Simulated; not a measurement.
# Os2P4, PBE: a self-consistent calculation at fixed positions

Program: an electronic-structure code (development build), plane waves with its own PAW datasets. The cell is strained, with displaced atoms. It was generated, and needn't be a real material.

## Input

Lengths are in Å, energies in eV and positions fractional. Keys for the starting density, mixing and convergence are left out.

```yaml
crystal:
  lattice:
    - [5.171579, 0.014373, 0.039498]
    - [0.016604, 5.997684, -0.140564]
    - [0.022561, -0.069498, 2.872441]
  atoms:
    - { symbol: Os, position: [0.064299, 0.986723, 0.996507] }
    - { symbol: Os, position: [0.513478, 0.468625, 0.528553] }
    - { symbol: P, position: [0.134038, 0.396875, 0.958633] }
    - { symbol: P, position: [0.821568, 0.631821, 0.933334] }
    - { symbol: P, position: [0.660111, 0.070951, 0.472749] }
    - { symbol: P, position: [0.318652, 0.87653, 0.553497] }
kpoints:
  mp_grid: { grid: [4, 3, 6], shift: [0.0, 0.0, 0.5] }
magnetization:
  spin_polarized: false
scf:
  occupations: { method: methfessel_paxton, width: 0.0937 }
  lower_state_search: "off"
hamiltonian:
  pseudopotentials: { kind: paw }
  xc: pbe
basis:
  ecutwfc: 420
```

## Result

- Free energy: -25790.5758 eV per cell, -4298.4293 eV per atom (its zero depends on the PAW datasets)
- Energy extrapolated to zero smearing: -25790.5757 eV per cell
- Valence electrons: 52
- k-points at the start of the run: 36
- Spin: not polarised

Electrons near each atom are the smooth valence density's integral over a sphere (radii in Å: Os 1.40, P 1.39). The spheres may overlap, only waves up to 11 Å⁻¹ are summed, and the values aren't ionic charges.

| Atom | Electrons |
|---|---|
| Os 1 | 15.70 |
| Os 2 | 15.14 |
| P 3 | 4.91 |
| P 4 | 5.17 |
| P 5 | 4.77 |
| P 6 | 6.29 |

Long-wave Fourier components of the smooth valence density, as the integral over the cell of the density times exp(-iG·r), in electrons:

| h k l | d, Å | Re | Im |
|---|---|---|---|
| 0 1 0 | 5.992 | 0.75 | -0.02 |
| 1 0 0 | 5.171 | -0.54 | -3.79 |
| 1 1 0 | 3.927 | 17.4 | -2.52 |
| 1 -1 0 | 3.903 | 16.8 | -7.92 |
| 0 2 0 | 2.996 | 18.7 | 5.35 |
| 0 0 1 | 2.870 | 0.07 | 3.17 |
| 0 1 -1 | 2.638 | 12.0 | 3.67 |
| 1 2 0 | 2.599 | 3.71 | -3.58 |
| 1 -2 0 | 2.586 | -4.24 | -0.76 |
| 2 0 0 | 2.586 | 10.5 | -7.28 |
| 0 1 1 | 2.542 | 11.1 | 0.29 |
| 1 0 1 | 2.526 | 16.7 | -4.32 |
| 1 0 -1 | 2.493 | 15.8 | -2.53 |
| 2 1 0 | 2.379 | -3.86 | -5.30 |

This state isn't known to be the ground state.
